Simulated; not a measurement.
# SmPt2Si2, r2SCAN: a self-consistent calculation at fixed positions

Program: an electronic-structure code (development build), plane waves with its own PAW datasets. The cell is a known structure type with other elements put in, then strained and with its atoms displaced. It was generated, and needn't be a real material.

## Input

Lengths are in Å, energies in eV and positions fractional. Keys for the starting density, mixing and convergence are left out.

```yaml
crystal:
  lattice:
    - [-0.048288, 4.044814, -0.035539]
    - [4.07233, -0.048288, 0.070719]
    - [1.927298, 2.04084, -4.905078]
  atoms:
    - { symbol: Sm, position: [0.005135, 0.004188, 0.007535] }
    - { symbol: Pt, position: [0.773586, 0.260695, 0.492897] }
    - { symbol: Pt, position: [0.254015, 0.762755, 0.504763] }
    - { symbol: Si, position: [0.352847, 0.360997, 0.263623] }
    - { symbol: Si, position: [0.62809, 0.624547, 0.720609] }
kpoints:
  mp_grid: { grid: [5, 5, 4], shift: [0.0, 0.0, 0.5] }
magnetization:
  spin_polarized: false
scf:
  occupations: { method: fermi_dirac }
  lower_state_search: standard
hamiltonian:
  pseudopotentials: { kind: paw }
  xc: r2scan
basis:
  ecutwfc: 500
```

## Result

- Free energy: -34608.8399 eV per cell, -6921.7680 eV per atom (its zero depends on the PAW datasets)
- Energy extrapolated to zero smearing: -34608.7470 eV per cell
- Valence electrons: 60
- k-points at the start of the run: 50
- Spin: not polarised

Electrons near each atom are the smooth valence density's integral over a sphere (radii in Å: Sm 1.40, Pt 1.40, Si 1.40). The spheres may overlap, only waves up to 11 Å⁻¹ are summed, and the values aren't ionic charges.

| Atom | Electrons |
|---|---|
| Sm 1 | 13.77 |
| Pt 2 | 17.65 |
| Pt 3 | 17.60 |
| Si 4 | 4.27 |
| Si 5 | 4.34 |

Long-wave Fourier components of the smooth valence density, as its integral over the cell times exp(-iG·r), in electrons:

| h k l | d, Å | Re | Im |
|---|---|---|---|
| 0 0 1 | 4.920 | -17.8 | -0.83 |
| 0 1 0 | 3.807 | 8.26 | -0.41 |
| 1 0 1 | 3.762 | 7.45 | -1.06 |
| 1 0 0 | 3.718 | 9.71 | -0.63 |
| 0 1 1 | 3.716 | 7.02 | -0.92 |
| 1 -1 0 | 2.902 | -10.8 | 0.26 |
| 1 1 1 | 2.836 | -10.6 | 2.66 |
| 0 1 -1 | 2.598 | 9.10 | 0.11 |
| 1 0 2 | 2.568 | 8.02 | -0.73 |
| 1 -1 1 | 2.541 | 25.3 | -0.51 |
| 1 0 -1 | 2.527 | 6.33 | 0.30 |
| 0 1 2 | 2.512 | 9.44 | -0.80 |
| 1 1 0 | 2.470 | 24.1 | -3.29 |
| 1 -1 -1 | 2.461 | 24.1 | -0.07 |

This state isn't known to be the ground state.
